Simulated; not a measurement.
# Cu2O6C2H4, r2SCAN: a self-consistent calculation at fixed positions

Program: an electronic-structure code (development build), plane waves with its own PAW datasets. The cell is a slab in vacuum. It was generated, and needn't be a real material.

## Input

Lengths are in Å, energies in eV and positions fractional. Keys for the starting density, mixing and convergence are left out.

```yaml
crystal:
  lattice:
    - [3.37663, 0.0, 0.0]
    - [0.026237, -6.100957, 0.0]
    - [0.0, 0.0, 21.87339409]
  atoms:
    - { symbol: Cu, position: [0.104769, 0.533703, 0.62568365] }
    - { symbol: Cu, position: [0.102917, 0.032097, 0.62527721] }
    - { symbol: O, position: [0.739594, 0.2854, 0.60579264] }
    - { symbol: O, position: [0.47489, 0.785937, 0.6449356] }
    - { symbol: O, position: [0.14579, 0.585087, 0.53594981] }
    - { symbol: O, position: [0.507215, 0.067767, 0.38368994] }
    - { symbol: O, position: [0.508565, 0.445603, 0.38432901] }
    - { symbol: O, position: [0.155116, 0.962007, 0.53601828] }
    - { symbol: C, position: [0.173862, 0.771243, 0.51008157] }
    - { symbol: C, position: [0.474882, 0.258349, 0.41066601] }
    - { symbol: H, position: [0.23295, 0.764019, 0.46146056] }
    - { symbol: H, position: [0.432209, 0.26435, 0.45935111] }
    - { symbol: H, position: [0.736545, 0.275568, 0.56501514] }
    - { symbol: H, position: [0.925228, 0.755674, 0.3550644] }
kpoints:
  mp_grid: { grid: [5, 3, 1], shift: [0.0, 0.0, 0.0] }
magnetization:
  spin_polarized: false
scf:
  occupations: { method: fermi_dirac }
hamiltonian:
  pseudopotentials: { kind: paw }
  xc: r2scan
basis:
  ecutwfc: 500
efield:
  axis: 3
  dipole_correction: true
```

## Result

- Free energy: -17228.3372 eV per cell, -1230.5955 eV per atom (its zero depends on the PAW datasets)
- Energy extrapolated to zero smearing: -17228.2205 eV per cell
- Valence electrons: 86
- k-points at the start of the run: 8
- Spin: not polarised

Electrons near each atom are the smooth valence density's integral over a sphere (radii in Å: Cu 1.40, O 0.95, C 1.06, H 0.66). The spheres may overlap, only waves up to 11 Å⁻¹ are summed, and the values aren't ionic charges.

| Atom | Electrons |
|---|---|
| Cu 1 | 18.39 |
| Cu 2 | 18.40 |
| O 3 | 5.90 |
| O 4 | 5.47 |
| O 5 | 5.92 |
| O 6 | 5.77 |
| O 7 | 5.81 |
| O 8 | 5.89 |
| C 9 | 5.34 |
| C 10 | 5.26 |
| H 11 | 0.86 |
| H 12 | 0.89 |
| H 13 | 1.27 |
| H 14 | 0.31 |

Long-wave Fourier components of the smooth valence density, as its integral over the cell times exp(-iG·r), in electrons:

| h k l | d, Å | Re | Im |
|---|---|---|---|
| 0 0 1 | 21.873 | -66.2 | 27.1 |
| 0 0 2 | 10.937 | 19.1 | -37.8 |
| 0 0 3 | 7.291 | 27.1 | 26.9 |
| 0 1 0 | 6.101 | 0.71 | 0.13 |
| 0 1 1 | 5.877 | -6.56 | 0.23 |
| 0 1 -1 | 5.877 | 5.51 | -0.86 |
| 0 0 4 | 5.468 | -46.9 | -3.72 |
| 0 1 2 | 5.328 | 8.37 | 0.99 |
| 0 1 -2 | 5.328 | -7.94 | 2.17 |
| 0 1 3 | 4.679 | -5.93 | -4.80 |
| 0 1 -3 | 4.679 | 5.37 | -5.11 |
| 0 0 5 | 4.375 | 33.6 | -15.5 |
| 0 1 4 | 4.072 | 2.27 | 10.1 |
| 0 1 -4 | 4.072 | -0.50 | 9.53 |

This state isn't known to be the ground state.
